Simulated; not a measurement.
# Ag2O4Fe2, PBE +U: a self-consistent calculation at fixed positions

Program: an electronic-structure code (development build), plane waves with its own PAW datasets. The cell is strained, with displaced atoms. It was generated, and needn't be a real material.

## Input

Lengths are in Å, energies in eV and positions fractional. Keys for the starting density, mixing and convergence are left out.

```yaml
crystal:
  lattice:
    - [4.467807, 2.585634, -0.009747]
    - [-1.468731, 2.550061, 0.013893]
    - [-1.503101, 0.862884, 6.002964]
  atoms:
    - { symbol: Ag, position: [0.99946, 0.987679, 6.6e-05] }
    - { symbol: Ag, position: [0.506494, 0.495974, 0.001182] }
    - { symbol: O, position: [0.056361, 0.846791, 0.330124] }
    - { symbol: O, position: [0.558779, 0.33645, 0.329407] }
    - { symbol: O, position: [0.441374, 0.670054, 0.6669] }
    - { symbol: O, position: [0.945861, 0.170715, 0.664864] }
    - { symbol: Fe, position: [0.25158, 0.251719, 0.49952], spin: 4.0 }
    - { symbol: Fe, position: [0.744684, 0.765744, 0.495029], spin: -4.0 }
kpoints:
  mp_grid: { grid: [4, 6, 3], shift: [0.0, 0.0, 0.0] }
magnetization:
  spin_polarized: true
scf:
  occupations: { method: fermi_dirac, width: 0.0511 }
  lower_state_search: "off"
hamiltonian:
  pseudopotentials: { kind: paw }
  xc: pbe
  hubbard:
    projectors: all-electron-ortho-atomic
    sites: [{ species: Fe, l: d, u_eff: 4.02 }]
basis:
  ecutwfc: 420
```

## Result

- Free energy: -26404.4275 eV per cell, -3300.5534 eV per atom (its zero depends on the PAW datasets)
- Energy extrapolated to zero smearing: -26404.4275 eV per cell
- Valence electrons: 94
- k-points at the start of the run: 38
- Spin: collinear
- Total spin moment of the cell: about 0.0 μB

Electrons near each atom are the smooth valence density's integral over a sphere (radii in Å: Ag 1.40, O 0.95, Fe 1.40). The spheres may overlap, only waves up to 11 Å⁻¹ are summed, and the values aren't ionic charges. The spin moments are the program's own, from other spheres that don't overlap.

| Atom | Electrons | Spin moment, μB |
|---|---|---|
| Ag 1 | 18.34 | 0.00 |
| Ag 2 | 18.36 | 0.00 |
| O 3 | 5.79 | 0.09 |
| O 4 | 5.81 | -0.10 |
| O 5 | 5.79 | 0.09 |
| O 6 | 5.78 | -0.08 |
| Fe 7 | 16.13 | 3.83 |
| Fe 8 | 16.12 | -3.80 |

Long-wave Fourier components of the smooth valence density, as its integral over the cell times exp(-iG·r), in electrons:

| h k l | d, Å | Re | Im |
|---|---|---|---|
| 0 0 1 | 5.994 | -5.78 | -0.77 |
| 1 0 0 | 5.107 | -0.48 | 0.65 |
| 1 0 -1 | 4.201 | -0.11 | 0.59 |
| 1 0 1 | 3.635 | 0.97 | 0.77 |
| 0 0 2 | 2.997 | 38.5 | 0.31 |
| 0 1 1 | 2.864 | -0.99 | 0.62 |
| 0 1 0 | 2.852 | 1.14 | 0.41 |
| 1 0 -2 | 2.767 | 0.35 | 0.46 |
| 2 0 0 | 2.554 | 13.7 | -1.39 |
| 1 -1 -1 | 2.532 | 13.8 | -2.19 |
| 1 1 0 | 2.531 | 14.0 | 1.07 |
| 2 0 -1 | 2.483 | 44.3 | -0.65 |
| 1 1 1 | 2.465 | 43.5 | 0.03 |
| 1 -1 0 | 2.450 | 43.4 | -0.08 |

This state isn't known to be the ground state.
